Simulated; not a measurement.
# Ir3Zr3Ge3, PBE: a self-consistent calculation at fixed positions

Program: an electronic-structure code (development build), plane waves with its own PAW datasets. The cell is a known structure type with other elements put in, then strained and with its atoms displaced. It was generated, and needn't be a real material.

## Input

Lengths are in Å, energies in eV and positions fractional. Keys for the starting density, mixing and convergence are left out.

```yaml
crystal:
  lattice:
    - [7.034603, 0.201942, -0.029675]
    - [-3.342414, 5.697756, 0.003053]
    - [-0.014842, -0.006805, 3.413019]
  atoms:
    - { symbol: Ir, position: [0.008568, 0.999362, 0.502449] }
    - { symbol: Zr, position: [0.597031, 0.993221, 0.499401] }
    - { symbol: Zr, position: [0.399442, 0.397709, 0.500759] }
    - { symbol: Zr, position: [0.003424, 0.606274, 0.499267] }
    - { symbol: Ge, position: [0.267846, 0.00863, 0.987515] }
    - { symbol: Ge, position: [0.738487, 0.732517, 0.995172] }
    - { symbol: Ge, position: [0.999784, 0.272535, 0.011199] }
    - { symbol: Ir, position: [0.336207, 0.666989, 0.00425] }
    - { symbol: Ir, position: [0.665607, 0.327818, 0.004729] }
kpoints:
  mp_grid: { grid: [3, 3, 5], shift: [0.5, 0.0, 0.0] }
magnetization:
  spin_polarized: false
scf:
  occupations: { method: fermi_dirac }
  lower_state_search: "off"
hamiltonian:
  pseudopotentials: { kind: paw }
  xc: pbe
basis:
  ecutwfc: 420
```

## Result

- Free energy: -61247.8251 eV per cell, -6805.3139 eV per atom (its zero depends on the PAW datasets)
- Energy extrapolated to zero smearing: -61247.7685 eV per cell
- Valence electrons: 129
- k-points at the start of the run: 23
- Spin: not polarised

Electrons near each atom are the smooth valence density's integral over a sphere (radii in Å: Ir 1.40, Zr 1.40, Ge 1.40). The spheres may overlap, only waves up to 11 Å⁻¹ are summed, and the values aren't ionic charges.

| Atom | Electrons |
|---|---|
| Ir 1 | 16.55 |
| Zr 2 | 10.35 |
| Zr 3 | 10.36 |
| Zr 4 | 10.36 |
| Ge 5 | 13.57 |
| Ge 6 | 13.49 |
| Ge 7 | 13.49 |
| Ir 8 | 16.51 |
| Ir 9 | 16.51 |

Long-wave Fourier components of the smooth valence density, as its integral over the cell times exp(-iG·r), in electrons:

| h k l | d, Å | Re | Im |
|---|---|---|---|
| 1 0 0 | 6.170 | 3.69 | -1.05 |
| 1 -1 0 | 5.856 | 3.99 | -1.15 |
| 0 1 0 | 5.791 | 4.05 | -0.20 |
| 2 -1 0 | 3.513 | 12.8 | 5.84 |
| 1 1 0 | 3.471 | 11.4 | -8.06 |
| 0 0 1 | 3.413 | 21.8 | -0.09 |
| 1 -2 0 | 3.303 | 12.8 | -10.0 |
| 2 0 0 | 3.085 | 0.96 | -0.39 |
| 1 0 -1 | 2.998 | -9.16 | 1.29 |
| 1 0 1 | 2.975 | -8.01 | 0.53 |
| 1 -1 -1 | 2.955 | -10.1 | -0.45 |
| 0 1 -1 | 2.945 | -7.85 | -2.24 |
| 1 -1 1 | 2.942 | -7.20 | 1.25 |
| 0 1 1 | 2.936 | -9.64 | 0.19 |

This state isn't known to be the ground state.
